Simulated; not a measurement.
# Mn4Ge4Y4, PBE: a self-consistent calculation at fixed positions

Program: an electronic-structure code (development build), plane waves with its own PAW datasets. The cell matches entry 1533963 of the Crystallography Open Database, at 0.994 times its volume per atom.

## Input

Lengths are in Å, energies in eV and positions fractional. Keys for the starting density, mixing and convergence are left out.

```yaml
crystal:
  lattice:
    - [7.029299, 0.0, 0.0]
    - [0.0, 4.09901, 0.0]
    - [0.0, 0.0, 8.154106]
  atoms:
    - { symbol: Mn, position: [0.151, 0.25, 0.053] }
    - { symbol: Mn, position: [0.349, 0.75, 0.553] }
    - { symbol: Mn, position: [0.651, 0.25, 0.447] }
    - { symbol: Mn, position: [0.849, 0.75, 0.947] }
    - { symbol: Ge, position: [0.271, 0.25, 0.369] }
    - { symbol: Ge, position: [0.229, 0.75, 0.869] }
    - { symbol: Ge, position: [0.771, 0.25, 0.131] }
    - { symbol: Ge, position: [0.729, 0.75, 0.631] }
    - { symbol: "Y", position: [0.024, 0.25, 0.683] }
    - { symbol: "Y", position: [0.476, 0.75, 0.183] }
    - { symbol: "Y", position: [0.524, 0.25, 0.817] }
    - { symbol: "Y", position: [0.976, 0.75, 0.317] }
kpoints:
  mp_grid: { grid: [3, 5, 3], shift: [0.5, 0.5, 0.0] }
magnetization:
  spin_polarized: false
scf:
  occupations: { method: fermi_dirac }
  lower_state_search: "off"
hamiltonian:
  pseudopotentials: { kind: paw }
  xc: pbe
basis:
  ecutwfc: 420
```

## Result

- Free energy: -48173.2209 eV per cell, -4014.4351 eV per atom (its zero depends on the PAW datasets)
- Energy extrapolated to zero smearing: -48172.8825 eV per cell
- Valence electrons: 160
- k-points at the start of the run: 12
- Spin: not polarised

Electrons near each atom are the smooth valence density's integral over a sphere (radii in Å: Mn 1.40, Ge 1.40, Y 1.40). The spheres may overlap, only waves up to 11 Å⁻¹ are summed, and the values aren't ionic charges.

| Atom | Electrons |
|---|---|
| Mn 1 | 14.33 |
| Mn 2 | 14.33 |
| Mn 3 | 14.33 |
| Mn 4 | 14.33 |
| Ge 5 | 13.12 |
| Ge 6 | 13.12 |
| Ge 7 | 13.12 |
| Ge 8 | 13.12 |
| Y 9 | 8.92 |
| Y 10 | 8.92 |
| Y 11 | 8.92 |
| Y 12 | 8.92 |

Long-wave Fourier components of the smooth valence density, as the integral over the cell of the density times exp(-iG·r), in electrons:

| h k l | d, Å | Re | Im |
|---|---|---|---|
| 1 0 1 | 5.324 | 19.9 | 0.00 |
| 1 0 -1 | 5.324 | 19.9 | 0.00 |
| 0 0 2 | 4.077 | 16.1 | 0.00 |
| 0 1 1 | 3.662 | -23.2 | 0.00 |
| 0 1 -1 | 3.662 | 23.2 | 0.00 |
| 1 0 2 | 3.527 | 16.1 | 0.00 |
| 1 0 -2 | 3.527 | -16.1 | 0.00 |
| 2 0 0 | 3.515 | -31.7 | 0.00 |
| 1 1 1 | 3.248 | -4.91 | 0.00 |
| 1 1 -1 | 3.248 | -4.91 | 0.00 |
| 1 -1 1 | 3.248 | 4.91 | 0.00 |
| 1 -1 -1 | 3.248 | 4.91 | 0.00 |
| 2 0 1 | 3.228 | 0.53 | 0.00 |
| 2 0 -1 | 3.228 | -0.53 | 0.00 |

This state isn't known to be the ground state. Spin polarisation was switched off, and a magnetic state may lie much lower.
